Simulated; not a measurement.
# K3GaF6, r2SCAN: a self-consistent calculation at fixed positions

Program: an electronic-structure code (development build), plane waves with its own PAW datasets. The cell is strained, with displaced atoms. It was generated, and needn't be a real material.

## Input

Lengths are in Å, energies in eV and positions fractional. Keys for the starting density, mixing and convergence are left out.

```yaml
crystal:
  lattice:
    - [0.010791, 4.355424, 4.27713]
    - [4.289163, -0.027324, 4.315244]
    - [4.247688, 4.352064, 0.014151]
  atoms:
    - { symbol: K, position: [0.220044, 0.254296, 0.255972] }
    - { symbol: K, position: [0.732692, 0.748447, 0.766253] }
    - { symbol: K, position: [0.996685, 0.002834, 0.998148] }
    - { symbol: Ga, position: [0.501767, 0.529987, 0.500149] }
    - { symbol: F, position: [0.681854, 0.324281, 0.276077] }
    - { symbol: F, position: [0.297648, 0.693709, 0.294674] }
    - { symbol: F, position: [0.256128, 0.719026, 0.738291] }
    - { symbol: F, position: [0.731041, 0.27031, 0.70957] }
    - { symbol: F, position: [0.29236, 0.293373, 0.705511] }
    - { symbol: F, position: [0.719901, 0.696876, 0.283002] }
kpoints:
  mp_grid: { grid: [4, 4, 4], shift: [0.0, 0.5, 0.5] }
magnetization:
  spin_polarized: false
scf:
  occupations: { method: gaussian, width: 0.132 }
  lower_state_search: "off"
hamiltonian:
  pseudopotentials: { kind: paw }
  xc: r2scan
total_charge: 2
basis:
  ecutwfc: 500
```

## Result

- Free energy: -13289.4502 eV per cell, -1328.9450 eV per atom (its zero depends on the PAW datasets)
- Energy extrapolated to zero smearing: -13289.3479 eV per cell
- Valence electrons: 80
- k-points at the start of the run: 32
- Spin: not polarised

Electrons near each atom are the smooth valence density's integral over a sphere (radii in Å: K 1.40, Ga 1.40, F 0.96). The spheres may overlap, only waves up to 11 Å⁻¹ are summed, and the values aren't ionic charges.

| Atom | Electrons |
|---|---|
| K 1 | 7.76 |
| K 2 | 7.76 |
| K 3 | 7.89 |
| Ga 4 | 14.26 |
| F 5 | 6.58 |
| F 6 | 6.61 |
| F 7 | 6.65 |
| F 8 | 6.59 |
| F 9 | 6.56 |
| F 10 | 6.76 |

Long-wave Fourier components of the smooth valence density, as its integral over the cell times exp(-iG·r), in electrons:

| h k l | d, Å | Re | Im |
|---|---|---|---|
| 0 1 0 | 5.013 | -14.9 | 2.06 |
| 1 1 1 | 4.971 | -13.7 | 2.13 |
| 1 0 0 | 4.954 | -11.7 | 0.14 |
| 0 0 1 | 4.949 | -11.4 | 0.08 |
| 1 0 1 | 4.367 | 17.7 | 2.04 |
| 1 1 0 | 4.289 | 17.9 | -2.74 |
| 0 1 1 | 4.263 | 17.5 | 3.13 |
| 0 1 -1 | 3.068 | 16.1 | -3.37 |
| 1 -1 0 | 3.061 | 16.6 | 1.64 |
| 2 1 1 | 3.052 | 15.3 | 3.64 |
| 1 2 1 | 3.042 | 16.2 | -0.92 |
| 1 1 2 | 3.040 | 15.2 | -0.64 |
| 1 0 -1 | 3.005 | 15.1 | -0.41 |
| 1 -1 1 | 2.635 | -3.85 | -3.80 |

This state isn't known to be the ground state.
